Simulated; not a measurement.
# Ni2In2La2Bi, revPBE: a self-consistent calculation at fixed positions

Program: an electronic-structure code (development build), plane waves with its own PAW datasets. The cell is a crystal's, with a point defect. It was generated, and needn't be a real material.

## Input

Lengths are in Å, energies in eV and positions fractional. Keys for the starting density, mixing and convergence are left out.

```yaml
crystal:
  lattice:
    - [-3.449294, -0.001003, 3.47692]
    - [3.508785, -0.063607, 3.536412]
    - [-0.062603, 7.116745, -0.06461]
  atoms:
    - { symbol: Ni, position: [0.012054, 0.998215, 0.536892] }
    - { symbol: Ni, position: [0.52429, 0.475894, 0.000834] }
    - { symbol: In, position: [0.010927, 0.533366, 0.252935] }
    - { symbol: In, position: [0.477206, 0.020612, 0.77094] }
    - { symbol: La, position: [0.003993, 0.040879, 0.985125] }
    - { symbol: La, position: [0.491945, 0.505023, 0.47635] }
    - { symbol: Bi, position: [0.429268, 0.966187, 0.284387] }
kpoints:
  mp_grid: { grid: [4, 4, 3], shift: [0.5, 0.5, 0.0] }
magnetization:
  spin_polarized: false
scf:
  occupations: { method: cold, width: 0.1279 }
  lower_state_search: "off"
hamiltonian:
  pseudopotentials: { kind: paw }
  xc: revpbe
basis:
  ecutwfc: 420
```

## Result

- Free energy: -47813.8614 eV per cell, -6830.5516 eV per atom (its zero depends on the PAW datasets)
- Energy extrapolated to zero smearing: -47813.8625 eV per cell
- Valence electrons: 99
- k-points at the start of the run: 24
- Spin: not polarised

Electrons near each atom are the smooth valence density's integral over a sphere (radii in Å: Ni 1.38, In 1.40, La 1.40, Bi 1.40). The spheres may overlap, only waves up to 11 Å⁻¹ are summed, and the values aren't ionic charges.

| Atom | Electrons |
|---|---|
| Ni 1 | 17.29 |
| Ni 2 | 17.23 |
| In 3 | 11.64 |
| In 4 | 11.63 |
| La 5 | 8.37 |
| La 6 | 8.45 |
| Bi 7 | 13.14 |

Long-wave Fourier components of the smooth valence density, as its integral over the cell times exp(-iG·r), in electrons:

| h k l | d, Å | Re | Im |
|---|---|---|---|
| 0 0 1 | 7.115 | -1.01 | -9.56 |
| 0 1 0 | 4.980 | 11.4 | -0.64 |
| 1 0 0 | 4.897 | -10.1 | -6.46 |
| 0 1 -1 | 4.130 | -24.4 | -18.8 |
| 1 0 -1 | 4.035 | -14.1 | 8.77 |
| 1 0 1 | 4.034 | -20.9 | 0.01 |
| 0 1 1 | 4.032 | -13.7 | 8.75 |
| 0 0 2 | 3.558 | 12.3 | 2.30 |
| 1 1 0 | 3.506 | 14.9 | -5.71 |
| 1 -1 0 | 3.478 | 12.7 | -9.66 |
| 1 1 -1 | 3.168 | 3.20 | -8.48 |
| 1 -1 1 | 3.147 | -0.02 | 8.73 |
| 1 1 1 | 3.123 | -1.61 | 9.62 |
| 1 -1 -1 | 3.103 | 1.18 | -13.2 |

This state isn't known to be the ground state.
